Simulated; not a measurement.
# K2, r2SCAN: a self-consistent calculation at fixed positions

Program: an electronic-structure code (development build), plane waves with its own PAW datasets. The system is an isolated atom, molecule or cluster in a periodic box.

## Input

Lengths are in Å, energies in eV and positions fractional. Keys for the starting density, mixing and convergence are left out.

```yaml
crystal:
  lattice:
    - [11.103416, 0.0, 0.0]
    - [0.0, 11.658663, 0.0]
    - [0.0, 0.0, 16.578144]
  atoms:
    - { symbol: K, position: [0.678123, 0.541385, 0.852146] }
    - { symbol: K, position: [0.625343, 0.54977, 0.184161] }
kpoints:
  mp_grid: { grid: [1, 1, 1], shift: [0.0, 0.0, 0.0] }
magnetization:
  spin_polarized: false
scf:
  occupations: { method: cold, width: 0.0864 }
  lower_state_search: "off"
hamiltonian:
  pseudopotentials: { kind: paw }
  xc: r2scan
basis:
  ecutwfc: 500
```

## Result

- Free energy: -3083.3888 eV per cell, -1541.6944 eV per atom (its zero depends on the PAW datasets)
- Energy extrapolated to zero smearing: -3083.3888 eV per cell
- Valence electrons: 18
- k-points at the start of the run: 1
- Spin: not polarised

Electrons near each atom are the smooth valence density's integral over a sphere (radii in Å: K 1.40). The spheres may overlap, only waves up to 11 Å⁻¹ are summed, and the values aren't ionic charges.

| Atom | Electrons |
|---|---|
| K 1 | 7.78 |
| K 2 | 7.78 |

Long-wave Fourier components of the smooth valence density, as its integral over the cell times exp(-iG·r), in electrons:

| h k l | d, Å | Re | Im |
|---|---|---|---|
| 0 0 1 | 16.578 | 8.93 | -1.02 |
| 0 1 0 | 11.659 | -16.1 | 4.75 |
| 1 0 0 | 11.103 | -9.54 | 13.4 |
| 0 1 1 | 9.537 | -7.38 | 3.13 |
| 0 1 -1 | 9.537 | -8.61 | 1.50 |
| 1 0 1 | 9.225 | -5.05 | 9.17 |
| 1 0 -1 | 9.225 | -3.97 | 4.42 |
| 0 0 2 | 8.289 | -7.22 | 1.68 |
| 1 1 0 | 8.040 | 5.09 | -14.8 |
| 1 -1 0 | 8.040 | 12.2 | -9.60 |
| 1 1 1 | 7.234 | 2.07 | -9.39 |
| 1 1 -1 | 7.234 | 2.57 | -5.39 |
| 1 -1 1 | 7.234 | 7.27 | -7.20 |
| 1 -1 -1 | 7.234 | 4.44 | -2.74 |

This state isn't known to be the ground state.
